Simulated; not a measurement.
# C8Sc6Rh2, PBE: a self-consistent calculation at fixed positions

Program: an electronic-structure code (development build), plane waves with its own PAW datasets. The cell matches entry 1536110 of the Crystallography Open Database, at 0.994 times its volume per atom.

## Input

Lengths are in Å, energies in eV and positions fractional. Keys for the starting density, mixing and convergence are left out.

```yaml
crystal:
  lattice:
    - [5.590072, 0.0, 0.0]
    - [2.795036, -6.116386, 0.0]
    - [1.548337, 0.0, -5.371363]
  atoms:
    - { symbol: C, position: [0.2888, 0.2596, 0.9222] }
    - { symbol: C, position: [0.4516, 0.2596, 0.0778] }
    - { symbol: C, position: [0.7112, 0.7404, 0.0778] }
    - { symbol: C, position: [0.5484, 0.7404, 0.9222] }
    - { symbol: Sc, position: [0.3101, 0.3798, 0.5] }
    - { symbol: Sc, position: [0.6899, 0.6202, 0.5] }
    - { symbol: Sc, position: [0.7575, 0.0, 0.7575] }
    - { symbol: Sc, position: [0.2425, 0.0, 0.2425] }
    - { symbol: C, position: [0.0494, 0.742, 0.4205] }
    - { symbol: C, position: [0.2086, 0.742, 0.5795] }
    - { symbol: C, position: [0.9506, 0.258, 0.5795] }
    - { symbol: C, position: [0.7914, 0.258, 0.4205] }
    - { symbol: Rh, position: [0.26674, 0.0, 0.73315] }
    - { symbol: Rh, position: [0.73326, 0.0, 0.26685] }
    - { symbol: Sc, position: [0.18895, 0.6221, 0.0] }
    - { symbol: Sc, position: [0.81105, 0.3779, 0.0] }
kpoints:
  mp_grid: { grid: [4, 3, 4], shift: [0.0, 0.5, 0.5] }
magnetization:
  spin_polarized: false
scf:
  occupations: { method: fermi_dirac }
  lower_state_search: "off"
hamiltonian:
  pseudopotentials: { kind: paw }
  xc: pbe
basis:
  ecutwfc: 420
```

## Result

- Free energy: -27636.2862 eV per cell, -1727.2679 eV per atom (its zero depends on the PAW datasets)
- Energy extrapolated to zero smearing: -27636.2092 eV per cell
- Valence electrons: 132
- k-points at the start of the run: 24
- Spin: not polarised

Electrons near each atom are the smooth valence density's integral over a sphere (radii in Å: C 1.06, Sc 1.40, Rh 1.40). The spheres may overlap, only waves up to 11 Å⁻¹ are summed, and the values aren't ionic charges.

| Atom | Electrons |
|---|---|
| C 1 | 4.15 |
| C 2 | 4.15 |
| C 3 | 4.15 |
| C 4 | 4.15 |
| Sc 5 | 9.89 |
| Sc 6 | 9.89 |
| Sc 7 | 9.95 |
| Sc 8 | 9.95 |
| C 9 | 4.16 |
| C 10 | 4.16 |
| C 11 | 4.16 |
| C 12 | 4.16 |
| Rh 13 | 16.62 |
| Rh 14 | 16.62 |
| Sc 15 | 9.88 |
| Sc 16 | 9.88 |

Long-wave Fourier components of the smooth valence density, as its integral over the cell times exp(-iG·r), in electrons:

| h k l | d, Å | Re | Im |
|---|---|---|---|
| 0 1 0 | 6.116 | 20.2 | 0.00 |
| 0 0 1 | 5.371 | -2.15 | 0.00 |
| 1 0 0 | 4.918 | -1.96 | 0.00 |
| 1 1 0 | 4.918 | -1.96 | 0.00 |
| 1 0 1 | 4.196 | 13.6 | 0.00 |
| 1 1 1 | 4.196 | 13.6 | 0.00 |
| 0 1 1 | 4.036 | -1.99 | 0.00 |
| 0 1 -1 | 4.036 | -1.99 | 0.00 |
| 1 2 0 | 3.248 | -1.82 | 0.00 |
| 1 -1 0 | 3.248 | -1.82 | 0.00 |
| 1 0 -1 | 3.241 | -12.5 | 0.00 |
| 1 1 -1 | 3.241 | -12.5 | 0.00 |
| 0 2 0 | 3.058 | 16.9 | 0.00 |
| 1 2 1 | 3.011 | -6.65 | 0.00 |

This state isn't known to be the ground state.
